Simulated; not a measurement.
# ScTe, PBE: a self-consistent calculation at fixed positions

Program: an electronic-structure code (development build), plane waves with its own PAW datasets. The cell is a known structure type with other elements put in, at an estimated volume. It was generated, and needn't be a real material.

## Input

Lengths are in Å, energies in eV and positions fractional. Keys for the starting density, mixing and convergence are left out.

```yaml
crystal:
  lattice:
    - [0.0, 2.804704, 2.804704]
    - [2.804704, 0.0, 2.804704]
    - [2.804704, 2.804704, 0.0]
  atoms:
    - { symbol: Sc, position: [0.5, 0.5, 0.5] }
    - { symbol: Te, position: [0.0, 0.0, 0.0] }
kpoints:
  mp_grid: { grid: [6, 6, 6], shift: [0.0, 0.0, 0.0] }
magnetization:
  spin_polarized: false
scf:
  occupations: { method: fermi_dirac }
  lower_state_search: "off"
hamiltonian:
  pseudopotentials: { kind: paw }
  xc: pbe
basis:
  ecutwfc: 420
```

## Result

- Free energy: -9117.7423 eV per cell, -4558.8711 eV per atom (its zero depends on the PAW datasets)
- Energy extrapolated to zero smearing: -9117.7194 eV per cell
- Valence electrons: 27
- k-points at the start of the run: 16
- Spin: not polarised

Electrons near each atom are the smooth valence density's integral over a sphere (radii in Å: Sc 1.40, Te 1.40). The spheres may overlap, only waves up to 11 Å⁻¹ are summed, and the values aren't ionic charges.

| Atom | Electrons |
|---|---|
| Sc 1 | 9.75 |
| Te 2 | 14.43 |

Long-wave Fourier components of the smooth valence density, as the integral over the cell of the density times exp(-iG·r), in electrons:

| h k l | d, Å | Re | Im |
|---|---|---|---|
| 0 0 1 | 3.239 | 3.30 | 0.00 |
| 0 1 0 | 3.239 | 3.30 | 0.00 |
| 1 0 0 | 3.239 | 3.30 | 0.00 |
| 1 1 1 | 3.239 | 3.30 | 0.00 |
| 0 1 1 | 2.805 | 14.8 | 0.00 |
| 1 0 1 | 2.805 | 14.8 | 0.00 |
| 1 1 0 | 2.805 | 14.8 | 0.00 |
| 0 1 -1 | 1.983 | 9.96 | 0.00 |
| 1 0 -1 | 1.983 | 9.96 | 0.00 |
| 1 1 2 | 1.983 | 9.96 | 0.00 |
| 1 2 1 | 1.983 | 9.96 | 0.00 |
| 1 -1 0 | 1.983 | 9.96 | 0.00 |
| 2 1 1 | 1.983 | 9.96 | 0.00 |
| 0 1 2 | 1.691 | 1.50 | 0.00 |

This state isn't known to be the ground state.
